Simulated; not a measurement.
# CoSb, HSE06: a self-consistent calculation at fixed positions

Program: an electronic-structure code (development build), plane waves with its own PAW datasets. The cell is a known structure type with other elements put in, at an estimated volume. It was generated, and needn't be a real material.

## Input

Lengths are in Å, energies in eV and positions fractional. Keys for the starting density, mixing and convergence are left out.

```yaml
crystal:
  lattice:
    - [0.0, 2.921931, 2.921931]
    - [2.921931, 0.0, 2.921931]
    - [2.921931, 2.921931, 0.0]
  atoms:
    - { symbol: Co, position: [0.0, 0.0, 0.0] }
    - { symbol: Sb, position: [0.25, 0.25, 0.25] }
kpoints:
  mp_grid: { grid: [3, 3, 3], shift: [0, 0, 0] }
magnetization:
  spin_polarized: false
scf:
  occupations: { method: fermi_dirac }
hamiltonian:
  pseudopotentials: { kind: paw }
  xc: hse06
basis:
  ecutwfc: 420
```

## Result

The hybrid ran on the mesh above. Its free energy and density were then corrected to a 5×5×5 mesh, by adding the change that a PBE run showed between the two meshes.

- Free energy: -11611.1005 eV per cell, -5805.5503 eV per atom (its zero depends on the PAW datasets)
- Valence electrons: 32
- k-points at the start of the run: 4
- Spin: not polarised

Electrons near each atom are the smooth valence density's integral over a sphere (radii in Å: Co 1.39, Sb 1.40). The spheres may overlap, only waves up to 11 Å⁻¹ are summed, and the values aren't ionic charges.

| Atom | Electrons |
|---|---|
| Co 1 | 16.66 |
| Sb 2 | 13.22 |

Long-wave Fourier components of the smooth valence density, as the integral over the cell of the density times exp(-iG·r), in electrons:

| h k l | d, Å | Re | Im |
|---|---|---|---|
| 0 0 1 | 3.374 | 13.3 | -9.66 |
| 0 1 0 | 3.374 | 13.3 | -9.66 |
| 1 0 0 | 3.374 | 13.3 | -9.66 |
| 1 1 1 | 3.374 | 13.3 | 9.66 |
| 0 1 1 | 2.922 | 3.81 | 0.00 |
| 1 0 1 | 2.922 | 3.81 | 0.00 |
| 1 1 0 | 2.922 | 3.81 | 0.00 |
| 0 1 -1 | 2.066 | 16.0 | 0.00 |
| 1 0 -1 | 2.066 | 16.0 | 0.00 |
| 1 1 2 | 2.066 | 16.0 | 0.00 |
| 1 2 1 | 2.066 | 16.0 | 0.00 |
| 1 -1 0 | 2.066 | 16.0 | 0.00 |
| 2 1 1 | 2.066 | 16.0 | 0.00 |
| 0 1 2 | 1.762 | 8.52 | 4.93 |

This state isn't known to be the ground state. Spin polarisation was switched off, and a magnetic state may lie much lower.
